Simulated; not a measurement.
# Cr3Ga, a composed functional: a self-consistent calculation at fixed positions

Program: an electronic-structure code (development build), plane waves with its own PAW datasets. The cell is a known structure type with other elements put in, then strained and with its atoms displaced. It was generated, and needn't be a real material.

## Input

Lengths are in Å, energies in eV and positions fractional. Keys for the starting density, mixing and convergence are left out.

```yaml
crystal:
  lattice:
    - [3.934848, 0.014858, -0.019593]
    - [0.014858, 3.933276, 0.008706]
    - [-0.019593, 0.008706, 3.966604]
  atoms:
    - { symbol: Cr, position: [0.01109, 0.507033, 0.51601] }
    - { symbol: Cr, position: [0.480066, 0.966101, 0.481367] }
    - { symbol: Cr, position: [0.465723, 0.45674, 0.003534] }
    - { symbol: Ga, position: [0.985347, 0.05567, 0.999175] }
kpoints:
  mp_grid: { grid: [3, 3, 3], shift: [0, 0, 0] }
magnetization:
  spin_polarized: false
scf:
  occupations: { method: fermi_dirac, width: 0.014 }
hamiltonian:
  pseudopotentials: { kind: paw }
  xc:
    exchange: hjs_pbesol
    correlation: pbesol
    exx: { coeff: 0.288, omega: 0.165 }
basis:
  ecutwfc: 420
```

## Result

The hybrid ran on the mesh above. Its free energy and density were then corrected to a 5×5×5 mesh, by adding the change that a PBEsol run showed between the two meshes.

- Free energy: -13822.8918 eV per cell, -3455.7229 eV per atom (its zero depends on the PAW datasets)
- Valence electrons: 55
- k-points at the start of the run: 14
- Spin: not polarised

Electrons near each atom are the smooth valence density's integral over a sphere (radii in Å: Cr 1.40, Ga 1.40). The spheres may overlap, only waves up to 11 Å⁻¹ are summed, and the values aren't ionic charges.

| Atom | Electrons |
|---|---|
| Cr 1 | 13.24 |
| Cr 2 | 13.16 |
| Cr 3 | 13.29 |
| Ga 4 | 12.22 |

Long-wave Fourier components of the smooth valence density, as its integral over the cell times exp(-iG·r), in electrons:

| h k l | d, Å | Re | Im |
|---|---|---|---|
| 0 0 1 | 3.966 | -0.46 | -0.38 |
| 1 0 0 | 3.935 | -0.33 | -3.54 |
| 0 1 0 | 3.933 | -1.07 | -3.72 |
| 1 0 -1 | 2.807 | 0.16 | -1.55 |
| 0 1 1 | 2.799 | 0.08 | -9.40 |
| 1 1 0 | 2.792 | -0.84 | 0.04 |
| 0 1 -1 | 2.787 | -0.20 | -5.98 |
| 1 0 1 | 2.780 | -0.07 | 2.81 |
| 1 -1 0 | 2.771 | -0.88 | 4.24 |
| 1 1 -1 | 2.287 | 28.5 | 3.19 |
| 1 -1 -1 | 2.283 | 29.0 | 2.03 |
| 1 1 1 | 2.279 | 27.9 | 3.12 |
| 1 -1 1 | 2.261 | 28.8 | 2.00 |
| 0 0 2 | 1.983 | 26.0 | 0.00 |

This state isn't known to be the ground state.
